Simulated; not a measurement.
# S2Au3CsPt, r2SCAN: a self-consistent calculation at fixed positions

Program: an electronic-structure code (development build), plane waves with its own PAW datasets. The cell is a crystal's, with a point defect. It was generated, and needn't be a real material.

## Input

Lengths are in Å, energies in eV and positions fractional. Keys for the starting density, mixing and convergence are left out.

```yaml
crystal:
  lattice:
    - [6.506722, 0.142164, 0.013436]
    - [-3.130243, 5.595708, 0.139577]
    - [0.011023, 0.13859, 5.29662]
  atoms:
    - { symbol: S, position: [0.66644, 0.34752, 0.288133] }
    - { symbol: S, position: [0.334863, 0.666767, 0.694975] }
    - { symbol: Au, position: [0.491018, 0.993489, 0.984221] }
    - { symbol: Au, position: [0.002835, 0.495129, 0.000911] }
    - { symbol: Au, position: [0.507251, 0.504587, 0.999985] }
    - { symbol: Cs, position: [0.996726, 0.995181, 0.510667] }
    - { symbol: Pt, position: [0.284592, 0.621056, 0.32618] }
kpoints:
  mp_grid: { grid: [3, 3, 4], shift: [0.5, 0.0, 0.0] }
magnetization:
  spin_polarized: false
scf:
  occupations: { method: gaussian, width: 0.2301 }
  lower_state_search: "off"
hamiltonian:
  pseudopotentials: { kind: paw }
  xc: r2scan
total_charge: 2
basis:
  ecutwfc: 500
```

## Result

- Free energy: -59541.7515 eV per cell, -8505.9645 eV per atom (its zero depends on the PAW datasets)
- Energy extrapolated to zero smearing: -59541.6943 eV per cell
- Valence electrons: 94
- k-points at the start of the run: 19
- Spin: not polarised

Electrons near each atom are the smooth valence density's integral over a sphere (radii in Å: S 1.32, Au 1.40, Cs 1.40, Pt 1.40). The spheres may overlap, only waves up to 11 Å⁻¹ are summed, and the values aren't ionic charges.

| Atom | Electrons |
|---|---|
| S 1 | 5.17 |
| S 2 | 5.85 |
| Au 3 | 17.60 |
| Au 4 | 17.82 |
| Au 5 | 17.80 |
| Cs 6 | 6.61 |
| Pt 7 | 17.28 |

Long-wave Fourier components of the smooth valence density, as its integral over the cell times exp(-iG·r), in electrons:

| h k l | d, Å | Re | Im |
|---|---|---|---|
| 1 0 0 | 5.746 | -18.1 | -15.4 |
| 0 1 0 | 5.657 | -26.1 | 11.7 |
| 1 -1 0 | 5.535 | -22.1 | 13.1 |
| 0 0 1 | 5.291 | 32.2 | -11.8 |
| 0 1 1 | 3.968 | -11.0 | 6.55 |
| 1 0 1 | 3.949 | -21.6 | 7.17 |
| 1 -1 -1 | 3.870 | -18.2 | -10.0 |
| 1 0 -1 | 3.838 | -10.5 | 4.23 |
| 1 -1 1 | 3.781 | -10.1 | -0.30 |
| 0 1 -1 | 3.768 | -15.0 | -14.4 |
| 1 1 0 | 3.326 | 6.53 | 4.14 |
| 2 -1 0 | 3.251 | 7.64 | 6.45 |
| 1 -2 0 | 3.203 | 7.45 | -3.45 |
| 1 1 1 | 2.877 | -14.2 | -13.4 |

This state isn't known to be the ground state.
